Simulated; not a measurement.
# PbFeO3, PBE0: a self-consistent calculation at fixed positions

Program: an electronic-structure code (development build), plane waves with its own PAW datasets. The cell is a known structure type with other elements put in, at an estimated volume. It was generated, and needn't be a real material.

## Input

Lengths are in Å, energies in eV and positions fractional. Keys for the starting density, mixing and convergence are left out.

```yaml
crystal:
  lattice:
    - [3.768566, 0.0, 0.0]
    - [0.0, 3.768566, 0.0]
    - [0.0, 0.0, 4.650502]
  atoms:
    - { symbol: Pb, position: [0.0, 0.0, 0.0] }
    - { symbol: Fe, position: [0.5, 0.5, 0.5674], spin: 4.0 }
    - { symbol: O, position: [0.5, 0.5, 0.2102] }
    - { symbol: O, position: [0.5, 0.0, 0.6915] }
    - { symbol: O, position: [0.0, 0.5, 0.6915] }
kpoints:
  mp_grid: { grid: [5, 5, 4], shift: [0, 0, 0] }
magnetization:
  spin_polarized: true
scf:
  occupations: { method: fermi_dirac }
hamiltonian:
  pseudopotentials: { kind: paw }
  xc: pbe0
basis:
  ecutwfc: 420
```

## Result

- Free energy: -18085.7286 eV per cell, -3617.1457 eV per atom (its zero depends on the PAW datasets)
- Energy extrapolated to zero smearing: -18085.7250 eV per cell
- Valence electrons: 48
- k-points at the start of the run: 18
- Spin: collinear
- Total spin moment of the cell: about 4.0 μB

Electrons near each atom are the smooth valence density's integral over a sphere (radii in Å: Pb 1.40, Fe 1.40, O 0.95). The spheres may overlap, only waves up to 11 Å⁻¹ are summed, and the values aren't ionic charges. The spin moments are the program's own, from other spheres that don't overlap.

| Atom | Electrons | Spin moment, μB |
|---|---|---|
| Pb 1 | 11.91 | 0.00 |
| Fe 2 | 16.58 | 3.18 |
| O 3 | 5.68 | 0.12 |
| O 4 | 5.71 | 0.05 |
| O 5 | 5.71 | 0.05 |

Long-wave Fourier components of the smooth valence density, as the integral over the cell of the density times exp(-iG·r), in electrons:

| h k l | d, Å | Re | Im |
|---|---|---|---|
| 0 0 1 | 4.651 | -4.43 | 10.3 |
| 0 1 0 | 3.769 | -8.30 | 0.00 |
| 1 0 0 | 3.769 | -8.30 | 0.00 |
| 0 1 1 | 2.928 | 16.2 | -0.26 |
| 0 1 -1 | 2.928 | 16.2 | 0.26 |
| 1 0 1 | 2.928 | 16.2 | -0.26 |
| 1 0 -1 | 2.928 | 16.2 | 0.26 |
| 1 1 0 | 2.665 | 12.7 | 0.00 |
| 1 -1 0 | 2.665 | 12.7 | 0.00 |
| 0 0 2 | 2.325 | 3.10 | -13.8 |
| 1 1 1 | 2.312 | 0.35 | -6.46 |
| 1 1 -1 | 2.312 | 0.35 | 6.46 |
| 1 -1 1 | 2.312 | 0.35 | -6.46 |
| 1 -1 -1 | 2.312 | 0.35 | 6.46 |

This state isn't known to be the ground state. A hybrid can settle in a wrong state on a partly filled d or f shell, so these values are doubtful.
